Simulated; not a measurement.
# Pb2Se2O6, a composed functional: a self-consistent calculation at fixed positions

Program: an electronic-structure code (development build), plane waves with its own PAW datasets. The cell is strained, with displaced atoms. It was generated, and needn't be a real material.

## Input

Lengths are in Å, energies in eV and positions fractional. Keys for the starting density, mixing and convergence are left out.

```yaml
crystal:
  lattice:
    - [4.495912, -0.029457, 0.06312]
    - [-0.035746, 5.576578, 0.010879]
    - [-1.781158, 0.024797, 6.183665]
  atoms:
    - { symbol: Pb, position: [0.624982, 0.234753, 0.303186] }
    - { symbol: Pb, position: [0.34723, 0.743259, 0.697738] }
    - { symbol: Se, position: [0.095423, 0.743162, 0.17149] }
    - { symbol: Se, position: [0.912173, 0.272991, 0.843042] }
    - { symbol: O, position: [0.695076, 0.76285, 0.121811] }
    - { symbol: O, position: [0.341821, 0.242061, 0.873993] }
    - { symbol: O, position: [0.208563, 0.521254, 0.335375] }
    - { symbol: O, position: [0.782067, 0.998936, 0.672631] }
    - { symbol: O, position: [0.789923, 0.491516, 0.673645] }
    - { symbol: O, position: [0.186325, 0.989061, 0.325198] }
kpoints:
  mp_grid: { grid: [4, 3, 3], shift: [0.5, 0.5, 0.5] }
magnetization:
  spin_polarized: false
scf:
  occupations: { method: fermi_dirac }
  lower_state_search: "off"
hamiltonian:
  pseudopotentials: { kind: paw }
  xc: { exchange: { rpw86: 0.5, slater: 0.5 }, correlation: lyp }
basis:
  ecutwfc: 420
```

## Result

- Free energy: -37672.6222 eV per cell, -3767.2622 eV per atom (its zero depends on the PAW datasets)
- Energy extrapolated to zero smearing: -37672.6222 eV per cell
- Valence electrons: 96
- k-points at the start of the run: 18
- Spin: not polarised

Electrons near each atom are the smooth valence density's integral over a sphere (radii in Å: Pb 1.40, Se 1.40, O 0.95). The spheres may overlap, only waves up to 11 Å⁻¹ are summed, and the values aren't ionic charges.

| Atom | Electrons |
|---|---|
| Pb 1 | 11.77 |
| Pb 2 | 11.78 |
| Se 3 | 17.10 |
| Se 4 | 16.13 |
| O 5 | 5.65 |
| O 6 | 5.54 |
| O 7 | 5.82 |
| O 8 | 5.57 |
| O 9 | 5.79 |
| O 10 | 5.76 |

Long-wave Fourier components of the smooth valence density, as its integral over the cell times exp(-iG·r), in electrons:

| h k l | d, Å | Re | Im |
|---|---|---|---|
| 0 0 1 | 6.208 | 4.37 | -0.40 |
| 0 1 0 | 5.576 | -1.16 | 1.06 |
| 1 0 0 | 4.338 | 9.74 | -0.76 |
| 0 1 1 | 4.157 | 10.8 | -3.67 |
| 0 1 -1 | 4.140 | -12.2 | 1.40 |
| 1 0 -1 | 4.098 | 17.4 | 1.78 |
| 1 -1 0 | 3.443 | -19.8 | -1.44 |
| 1 1 0 | 3.405 | 15.7 | 2.82 |
| 1 -1 -1 | 3.324 | 24.8 | 0.51 |
| 1 1 -1 | 3.281 | -29.9 | -0.46 |
| 1 0 1 | 3.184 | -1.25 | 0.24 |
| 0 0 2 | 3.104 | -32.0 | 1.18 |
| 1 0 -2 | 2.913 | -8.45 | 1.32 |
| 0 2 0 | 2.788 | -25.1 | 0.36 |

This state isn't known to be the ground state.
